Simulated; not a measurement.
# Ni3Al3Tb3, a composed functional: a self-consistent calculation at fixed positions

Program: an electronic-structure code (development build), plane waves with its own PAW datasets. The cell is strained, with displaced atoms. It was generated, and needn't be a real material.

## Input

Lengths are in Å, energies in eV and positions fractional. Keys for the starting density, mixing and convergence are left out.

```yaml
crystal:
  lattice:
    - [6.979866, -0.002044, 0.000402]
    - [-3.491703, 6.00599, -0.004926]
    - [0.000232, -0.003143, 3.995421]
  atoms:
    - { symbol: Ni, position: [0.997793, 0.987135, 0.494144] }
    - { symbol: Al, position: [0.251877, 0.991304, 0.9904] }
    - { symbol: Al, position: [0.751905, 0.749498, 0.987435] }
    - { symbol: Al, position: [0.998965, 0.234034, 0.009634] }
    - { symbol: Ni, position: [0.323662, 0.666371, 0.977575] }
    - { symbol: Ni, position: [0.656999, 0.323386, 0.002577] }
    - { symbol: Tb, position: [0.562299, 0.995963, 0.490863] }
    - { symbol: Tb, position: [0.443744, 0.448089, 0.506847] }
    - { symbol: Tb, position: [0.003096, 0.537164, 0.489728] }
kpoints:
  mp_grid: { grid: [3, 3, 5], shift: [0.0, 0.0, 0.0] }
magnetization:
  spin_polarized: false
scf:
  occupations: { method: gaussian, width: 0.0527 }
  lower_state_search: "off"
hamiltonian:
  pseudopotentials: { kind: paw }
  xc:
    exchange: { pbe: { weight: 1.0, kappa: 1.193, mu: 0.1582 } }
    correlation: pbe
basis:
  ecutwfc: 420
```

## Result

- Free energy: -48642.5593 eV per cell, -5404.7288 eV per atom (its zero depends on the PAW datasets)
- Energy extrapolated to zero smearing: -48642.4339 eV per cell
- Valence electrons: 120
- k-points at the start of the run: 23
- Spin: not polarised

Electrons near each atom are the smooth valence density's integral over a sphere (radii in Å: Ni 1.38, Al 1.40, Tb 1.40). The spheres may overlap, only waves up to 11 Å⁻¹ are summed, and the values aren't ionic charges.

| Atom | Electrons |
|---|---|
| Ni 1 | 17.56 |
| Al 2 | 2.13 |
| Al 3 | 2.13 |
| Al 4 | 2.14 |
| Ni 5 | 17.66 |
| Ni 6 | 17.61 |
| Tb 7 | 16.96 |
| Tb 8 | 16.96 |
| Tb 9 | 16.96 |

Long-wave Fourier components of the smooth valence density, as its integral over the cell times exp(-iG·r), in electrons:

| h k l | d, Å | Re | Im |
|---|---|---|---|
| 1 -1 0 | 6.036 | -13.5 | 1.97 |
| 1 0 0 | 6.033 | -12.1 | -0.51 |
| 0 1 0 | 6.005 | -12.0 | -0.08 |
| 0 0 1 | 3.995 | -23.2 | 0.33 |
| 2 -1 0 | 3.490 | 26.9 | -13.0 |
| 1 -2 0 | 3.474 | 30.0 | 11.1 |
| 1 1 0 | 3.472 | 28.1 | 18.3 |
| 1 -1 1 | 3.333 | -19.1 | -1.83 |
| 1 0 -1 | 3.332 | -19.4 | 0.87 |
| 1 -1 -1 | 3.330 | -15.6 | -2.89 |
| 1 0 1 | 3.330 | -14.5 | -3.15 |
| 0 1 -1 | 3.329 | -13.7 | 0.96 |
| 0 1 1 | 3.324 | -17.0 | -2.71 |
| 2 -2 0 | 3.018 | 31.1 | -5.53 |

This state isn't known to be the ground state.
